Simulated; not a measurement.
# TeK2, a composed functional: a self-consistent calculation at fixed positions

Program: an electronic-structure code (development build), plane waves with its own PAW datasets. The cell is strained, with displaced atoms. It was generated, and needn't be a real material.

## Input

Lengths are in Å, energies in eV and positions fractional. Keys for the starting density, mixing and convergence are left out.

```yaml
crystal:
  lattice:
    - [0.002134, 4.088932, 4.02715]
    - [4.105736, -0.038101, 4.067385]
    - [4.183349, 4.206781, -0.115714]
  atoms:
    - { symbol: Te, position: [0.017609, 0.973678, 0.986687] }
    - { symbol: K, position: [0.25914, 0.263297, 0.243701] }
    - { symbol: K, position: [0.795038, 0.735152, 0.710486] }
kpoints:
  mp_grid: { grid: [2, 2, 2], shift: [0, 0, 0] }
magnetization:
  spin_polarized: false
scf:
  occupations: { method: cold, width: 0.0427 }
hamiltonian:
  pseudopotentials: { kind: paw }
  xc:
    exchange: pbe
    correlation: pbe
    exx: [{ coeff: 0.271, omega: 0.887 }, { coeff: 0.067 }]
basis:
  ecutwfc: 420
```

## Result

The hybrid ran on the mesh above. Its free energy and density were then corrected to a 4×4×4 mesh, by adding the change that a PBE run showed between the two meshes.

- Free energy: -10064.4992 eV per cell, -3354.8331 eV per atom (its zero depends on the PAW datasets)
- Valence electrons: 34
- k-points at the start of the run: 8
- Spin: not polarised

Electrons near each atom are the smooth valence density's integral over a sphere (radii in Å: Te 1.40, K 1.40). The spheres may overlap, only waves up to 11 Å⁻¹ are summed, and the values aren't ionic charges.

| Atom | Electrons |
|---|---|
| Te 1 | 14.14 |
| K 2 | 7.83 |
| K 3 | 7.83 |

Long-wave Fourier components of the smooth valence density, as its integral over the cell times exp(-iG·r), in electrons:

| h k l | d, Å | Re | Im |
|---|---|---|---|
| 0 0 1 | 4.898 | 11.7 | 0.89 |
| 0 1 0 | 4.778 | 11.6 | 2.14 |
| 1 1 1 | 4.718 | 13.8 | 1.76 |
| 1 0 0 | 4.716 | 14.3 | -1.68 |
| 1 0 1 | 4.164 | -0.70 | 0.01 |
| 0 1 1 | 4.142 | -0.70 | 1.10 |
| 1 1 0 | 4.103 | -0.56 | 2.72 |
| 0 1 -1 | 2.979 | 19.2 | -0.63 |
| 1 1 2 | 2.965 | 18.8 | 3.23 |
| 1 0 -1 | 2.941 | 18.2 | -4.76 |
| 1 -1 0 | 2.910 | 18.2 | -4.15 |
| 1 2 1 | 2.889 | 18.2 | 2.54 |
| 2 1 1 | 2.869 | 18.5 | -1.60 |
| 1 0 2 | 2.550 | 8.68 | 0.54 |

This state isn't known to be the ground state.
